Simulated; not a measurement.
# Lu2Mo6, LDA with spin-orbit coupling: a self-consistent calculation at fixed positions

Program: an electronic-structure code (development build), plane waves with its own PAW datasets. The cell is a known structure type with other elements put in, at an estimated volume. It was generated, and needn't be a real material.

## Input

Lengths are in Å, energies in eV and positions fractional. Keys for the starting density, mixing and convergence are left out.

```yaml
crystal:
  lattice:
    - [5.10989555, 0.0, 0.0]
    - [0.0, 5.10989555, 0.0]
    - [0.0, 0.0, 5.10989555]
  atoms:
    - { symbol: Lu, position: [0.0, 0.0, 0.0] }
    - { symbol: Lu, position: [0.5, 0.5, 0.5] }
    - { symbol: Mo, position: [0.25, 0.0, 0.5], spin: 2, spin_axis: [0.0, 0.0, 1.0] }
    - { symbol: Mo, position: [0.5, 0.75, 0.0], spin: 2, spin_axis: [0.0, 0.0, 1.0] }
    - { symbol: Mo, position: [0.75, 0.0, 0.5], spin: 2, spin_axis: [0.0, 0.0, 1.0] }
    - { symbol: Mo, position: [0.5, 0.25, 0.0], spin: 2, spin_axis: [0.0, 0.0, 1.0] }
    - { symbol: Mo, position: [0.0, 0.5, 0.75], spin: 2, spin_axis: [0.0, 0.0, 1.0] }
    - { symbol: Mo, position: [0.0, 0.5, 0.25], spin: 2, spin_axis: [0.0, 0.0, 1.0] }
kpoints:
  mp_grid: { grid: [4, 4, 4], shift: [0.5, 0.5, 0.5] }
magnetization:
  noncollinear: true
  spin_orbit: true
scf:
  occupations: { method: fermi_dirac, width: 0.0222 }
hamiltonian:
  pseudopotentials: { kind: paw_fr }
  xc: lda
basis:
  ecutwfc: 420
```

## Result

- Free energy: -58079.9131 eV per cell, -7259.9891 eV per atom (its zero depends on the PAW datasets)
- Energy extrapolated to zero smearing: -58079.9110 eV per cell
- Valence electrons: 134
- k-points at the start of the run: 6
- Spin: spinor wavefunctions, with every site's spin moment under 0.01 μB

Electrons near each atom are the smooth valence density's integral over a sphere (radii in Å: Lu 1.40, Mo 1.40). The spheres may overlap, only waves up to 11 Å⁻¹ are summed, and the values aren't ionic charges.

| Atom | Electrons |
|---|---|
| Lu 1 | 23.52 |
| Lu 2 | 23.52 |
| Mo 3 | 12.83 |
| Mo 4 | 12.83 |
| Mo 5 | 12.83 |
| Mo 6 | 12.83 |
| Mo 7 | 12.83 |
| Mo 8 | 12.83 |

Long-wave Fourier components of the smooth valence density, as its integral over the cell times exp(-iG·r), in electrons:

| h k l | d, Å | Re | Im |
|---|---|---|---|
| 0 1 1 | 3.613 | 19.8 | 0.00 |
| 0 1 -1 | 3.613 | 19.8 | 0.00 |
| 1 0 1 | 3.613 | 19.8 | 0.00 |
| 1 0 -1 | 3.613 | 19.8 | 0.00 |
| 1 1 0 | 3.613 | 19.8 | 0.00 |
| 1 -1 0 | 3.613 | 19.8 | 0.00 |
| 0 0 2 | 2.555 | 43.7 | 0.00 |
| 0 2 0 | 2.555 | 43.7 | 0.00 |
| 2 0 0 | 2.555 | 43.7 | 0.00 |
| 0 1 2 | 2.285 | 21.6 | 0.00 |
| 0 1 -2 | 2.285 | 21.6 | 0.00 |
| 0 2 1 | 2.285 | -21.6 | 0.00 |
| 0 2 -1 | 2.285 | -21.6 | 0.00 |
| 1 0 2 | 2.285 | -21.6 | 0.00 |

This state isn't known to be the ground state.
